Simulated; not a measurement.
# PdSe, PBE: a self-consistent calculation at fixed positions

Program: an electronic-structure code (development build), plane waves with its own PAW datasets. The cell is a known structure type with other elements put in, then strained and with its atoms displaced. It was generated, and needn't be a real material.

## Input

Lengths are in Å, energies in eV and positions fractional. Keys for the starting density, mixing and convergence are left out.

```yaml
crystal:
  lattice:
    - [0.007379, 2.961002, 2.956665]
    - [2.959387, -0.00017, 2.964214]
    - [2.95842, 2.967583, 0.000797]
  atoms:
    - { symbol: Pd, position: [0.237614, 0.259099, 0.251089] }
    - { symbol: Se, position: [0.989346, 0.009067, 0.995612] }
kpoints:
  mp_grid: { grid: [5, 5, 5], shift: [0.5, 0.5, 0.5] }
magnetization:
  spin_polarized: false
scf:
  occupations: { method: fermi_dirac }
  lower_state_search: "off"
hamiltonian:
  pseudopotentials: { kind: paw }
  xc: pbe
basis:
  ecutwfc: 420
```

## Result

- Free energy: -12442.0484 eV per cell, -6221.0242 eV per atom (its zero depends on the PAW datasets)
- Energy extrapolated to zero smearing: -12442.0107 eV per cell
- Valence electrons: 34
- k-points at the start of the run: 63
- Spin: not polarised

Electrons near each atom are the smooth valence density's integral over a sphere (radii in Å: Pd 1.40, Se 1.40). The spheres may overlap, only waves up to 11 Å⁻¹ are summed, and the values aren't ionic charges.

| Atom | Electrons |
|---|---|
| Pd 1 | 17.19 |
| Se 2 | 14.96 |

Long-wave Fourier components of the smooth valence density, as the integral over the cell of the density times exp(-iG·r), in electrons:

| h k l | d, Å | Re | Im |
|---|---|---|---|
| 0 1 0 | 3.421 | 10.9 | -13.4 |
| 1 1 1 | 3.421 | 11.5 | 13.2 |
| 0 0 1 | 3.420 | 11.6 | -12.4 |
| 1 0 0 | 3.409 | 12.6 | -11.9 |
| 1 0 1 | 2.964 | -0.79 | 0.20 |
| 1 1 0 | 2.960 | -0.77 | -0.13 |
| 0 1 1 | 2.955 | -0.75 | 0.42 |
| 0 1 -1 | 2.097 | 16.0 | -1.08 |
| 1 1 2 | 2.095 | 16.0 | 0.58 |
| 1 2 1 | 2.094 | 16.0 | -0.50 |
| 2 1 1 | 2.092 | 16.0 | 1.57 |
| 1 -1 0 | 2.091 | 15.9 | 2.07 |
| 1 0 -1 | 2.088 | 16.0 | 0.99 |
| 1 0 2 | 1.789 | 6.45 | 6.98 |

This state isn't known to be the ground state.
